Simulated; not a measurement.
# Cd4Tm4, r2SCAN: a self-consistent calculation at fixed positions

Program: an electronic-structure code (development build), plane waves with its own PAW datasets. The cell is strained, with displaced atoms. It was generated, and needn't be a real material.

## Input

Lengths are in Å, energies in eV and positions fractional. Keys for the starting density, mixing and convergence are left out.

```yaml
crystal:
  lattice:
    - [7.280328, -0.013349, -0.002703]
    - [-0.013349, 7.300628, -0.002263]
    - [-0.001351, -0.001132, 3.657426]
  atoms:
    - { symbol: Cd, position: [0.032051, 0.993024, 1.4e-05] }
    - { symbol: Cd, position: [0.028618, 0.496347, 0.949061] }
    - { symbol: Cd, position: [0.480285, 0.997847, 0.935754] }
    - { symbol: Cd, position: [0.504693, 0.519455, 0.006759] }
    - { symbol: Tm, position: [0.264608, 0.235727, 0.552692] }
    - { symbol: Tm, position: [0.239638, 0.761883, 0.505289] }
    - { symbol: Tm, position: [0.766611, 0.251746, 0.410273] }
    - { symbol: Tm, position: [0.743034, 0.781974, 0.488351] }
kpoints:
  mp_grid: { grid: [3, 3, 5], shift: [0.0, 0.5, 0.5] }
magnetization:
  spin_polarized: false
scf:
  occupations: { method: fermi_dirac, width: 0.0774 }
  lower_state_search: standard
hamiltonian:
  pseudopotentials: { kind: paw }
  xc: r2scan
basis:
  ecutwfc: 500
```

## Result

- Free energy: -84762.6920 eV per cell, -10595.3365 eV per atom (its zero depends on the PAW datasets)
- Energy extrapolated to zero smearing: -84762.2888 eV per cell
- Valence electrons: 172
- k-points at the start of the run: 23
- Spin: not polarised

Electrons near each atom are the smooth valence density's integral over a sphere (radii in Å: Cd 1.40, Tm 1.40). The spheres may overlap, only waves up to 11 Å⁻¹ are summed, and the values aren't ionic charges.

| Atom | Electrons |
|---|---|
| Cd 1 | 18.97 |
| Cd 2 | 18.86 |
| Cd 3 | 18.97 |
| Cd 4 | 18.88 |
| Tm 5 | 20.96 |
| Tm 6 | 20.94 |
| Tm 7 | 20.85 |
| Tm 8 | 20.85 |

Long-wave Fourier components of the smooth valence density, as its integral over the cell times exp(-iG·r), in electrons:

| h k l | d, Å | Re | Im |
|---|---|---|---|
| 0 1 0 | 7.301 | 7.63 | 2.51 |
| 1 0 0 | 7.280 | 0.19 | -8.80 |
| 1 -1 0 | 5.165 | -0.77 | -0.72 |
| 1 1 0 | 5.146 | 0.07 | -4.33 |
| 0 0 1 | 3.657 | -7.37 | 5.79 |
| 0 2 0 | 3.650 | -7.71 | 5.45 |
| 2 0 0 | 3.640 | -10.9 | -5.46 |
| 0 1 -1 | 3.271 | -3.37 | -2.97 |
| 0 1 1 | 3.269 | -8.84 | 1.24 |
| 1 0 -1 | 3.269 | -17.7 | -2.89 |
| 1 -2 0 | 3.268 | 6.10 | -11.0 |
| 1 0 1 | 3.267 | 17.1 | -6.62 |
| 2 -1 0 | 3.262 | -16.5 | 1.51 |
| 1 2 0 | 3.258 | -7.43 | -0.72 |

This state isn't known to be the ground state.
